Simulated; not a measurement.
# Cu2Sb2, PBE +U: a self-consistent calculation at fixed positions

Program: an electronic-structure code (development build), plane waves with its own PAW datasets. The cell is a known structure type with other elements put in, at an estimated volume. It was generated, and needn't be a real material.

## Input

Lengths are in Å, energies in eV and positions fractional. Keys for the starting density, mixing and convergence are left out.

```yaml
crystal:
  lattice:
    - [5.3851932, 2.6925966, 2.6925966]
    - [2.6925966, 5.3851932, 2.6925966]
    - [2.6925966, 2.6925966, 5.3851932]
  atoms:
    - { symbol: Cu, position: [0.0, 0.0, 0.0], spin: 2.0 }
    - { symbol: Cu, position: [0.5, 0.5, 0.5], spin: 2.0 }
    - { symbol: Sb, position: [0.25, 0.25, 0.25] }
    - { symbol: Sb, position: [0.75, 0.75, 0.75] }
kpoints:
  mp_grid: { grid: [6, 6, 6], shift: [0.0, 0.0, 0.0] }
magnetization:
  spin_polarized: true
scf:
  occupations: { method: fermi_dirac, width: 0.0573 }
hamiltonian:
  pseudopotentials: { kind: paw }
  xc: pbe
  hubbard:
    projectors: all-electron-ortho-atomic
    sites: [{ species: Cu, l: d, u_eff: 4.84 }]
basis:
  ecutwfc: 420
```

## Result

- Free energy: -26217.5733 eV per cell, -6554.3933 eV per atom (its zero depends on the PAW datasets)
- Energy extrapolated to zero smearing: -26217.5628 eV per cell
- Valence electrons: 68
- k-points at the start of the run: 32
- Spin: collinear, with every site's spin moment under 0.01 μB

Electrons near each atom are the smooth valence density's integral over a sphere (radii in Å: Cu 1.40, Sb 1.40). The spheres may overlap, only waves up to 11 Å⁻¹ are summed, and the values aren't ionic charges.

| Atom | Electrons |
|---|---|
| Cu 1 | 18.69 |
| Cu 2 | 18.69 |
| Sb 3 | 13.16 |
| Sb 4 | 13.16 |

Long-wave Fourier components of the smooth valence density, as its integral over the cell times exp(-iG·r), in electrons:

| h k l | d, Å | Re | Im |
|---|---|---|---|
| 0 1 1 | 3.109 | 11.5 | 0.00 |
| 1 0 1 | 3.109 | 11.5 | 0.00 |
| 1 1 0 | 3.109 | 11.5 | 0.00 |
| 2 2 2 | 3.109 | 11.5 | 0.00 |
| 1 2 1 | 2.693 | 43.7 | 0.00 |
| 2 1 1 | 2.693 | 43.7 | 0.00 |
| 1 1 2 | 2.693 | 43.7 | 0.00 |
| 1 -1 0 | 1.904 | 32.9 | 0.00 |
| 3 3 2 | 1.904 | 32.9 | 0.00 |
| 0 1 -1 | 1.904 | 32.9 | 0.00 |
| 1 0 -1 | 1.904 | 32.9 | 0.00 |
| 2 3 3 | 1.904 | 32.9 | 0.00 |
| 3 2 3 | 1.904 | 32.9 | 0.00 |
| 3 4 3 | 1.624 | 9.95 | 0.00 |

This state isn't known to be the ground state.
